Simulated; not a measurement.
# V2Cu4Se8K2, PBE: a self-consistent calculation at fixed positions

Program: an electronic-structure code (development build), plane waves with its own PAW datasets. The cell is a known structure type with other elements put in, then strained and with its atoms displaced. It was generated, and needn't be a real material.

## Input

Lengths are in Å, energies in eV and positions fractional. Keys for the starting density, mixing and convergence are left out.

```yaml
crystal:
  lattice:
    - [-7.29813, 0.078646, 0.006049]
    - [-0.004481, 0.008606, 5.458738]
    - [-0.098894, 8.989175, 2.743647]
  atoms:
    - { symbol: V, position: [0.731989, 0.397214, 0.218778] }
    - { symbol: V, position: [0.259965, 0.598308, 0.779392] }
    - { symbol: Cu, position: [0.964732, 0.490929, 0.011821] }
    - { symbol: Cu, position: [0.509373, 0.458475, 0.011585] }
    - { symbol: Se, position: [0.729329, 0.731923, 0.021274] }
    - { symbol: Se, position: [0.248597, 0.754555, 0.99085] }
    - { symbol: K, position: [0.746494, 0.928411, 0.608227] }
    - { symbol: K, position: [0.245581, 0.550786, 0.364491] }
    - { symbol: Se, position: [0.73992, 0.52739, 0.439303] }
    - { symbol: Se, position: [0.245964, 0.983225, 0.578745] }
    - { symbol: Cu, position: [0.734788, 0.869056, 0.238697] }
    - { symbol: Cu, position: [0.24128, 0.127808, 0.783235] }
    - { symbol: Se, position: [0.028786, 0.17064, 0.205156] }
    - { symbol: Se, position: [0.996852, 0.373104, 0.783711] }
    - { symbol: Se, position: [0.481674, 0.112516, 0.229279] }
    - { symbol: Se, position: [0.532525, 0.356991, 0.790485] }
kpoints:
  mp_grid: { grid: [3, 4, 2], shift: [0.5, 0.0, 0.5] }
magnetization:
  spin_polarized: false
scf:
  occupations: { method: fermi_dirac }
  lower_state_search: "off"
hamiltonian:
  pseudopotentials: { kind: paw }
  xc: pbe
basis:
  ecutwfc: 420
```

## Result

- Free energy: -79162.6255 eV per cell, -4947.6641 eV per atom (its zero depends on the PAW datasets)
- Energy extrapolated to zero smearing: -79162.6159 eV per cell
- Valence electrons: 248
- k-points at the start of the run: 12
- Spin: not polarised

Electrons near each atom are the smooth valence density's integral over a sphere (radii in Å: V 1.40, Cu 1.40, Se 1.40, K 1.40). The spheres may overlap, only waves up to 11 Å⁻¹ are summed, and the values aren't ionic charges.

| Atom | Electrons |
|---|---|
| V 1 | 12.66 |
| V 2 | 12.49 |
| Cu 3 | 19.15 |
| Cu 4 | 19.06 |
| Se 5 | 15.57 |
| Se 6 | 15.20 |
| K 7 | 7.85 |
| K 8 | 7.82 |
| Se 9 | 15.17 |
| Se 10 | 15.13 |
| Cu 11 | 18.96 |
| Cu 12 | 18.99 |
| Se 13 | 15.14 |
| Se 14 | 15.26 |
| Se 15 | 15.19 |
| Se 16 | 15.14 |

Long-wave Fourier components of the smooth valence density, as its integral over the cell times exp(-iG·r), in electrons:

| h k l | d, Å | Re | Im |
|---|---|---|---|
| 0 0 1 | 8.983 | 50.4 | -3.75 |
| 1 0 0 | 7.297 | -5.36 | 3.67 |
| 1 0 1 | 5.724 | 53.9 | 5.28 |
| 1 0 -1 | 5.605 | -54.4 | -3.90 |
| 0 1 1 | 5.228 | -23.8 | -7.91 |
| 0 1 0 | 5.218 | -30.3 | -10.7 |
| 0 0 2 | 4.492 | -22.2 | -3.14 |
| 1 1 1 | 4.265 | 6.49 | 16.0 |
| 1 -1 0 | 4.254 | 10.7 | -22.5 |
| 1 1 0 | 4.235 | -16.6 | -26.4 |
| 1 -1 -1 | 4.234 | -11.4 | 7.75 |
| 0 1 2 | 4.041 | -34.4 | 20.2 |
| 0 1 -1 | 4.028 | -45.4 | 13.9 |
| 1 0 2 | 3.862 | 12.1 | 4.49 |

This state isn't known to be the ground state.
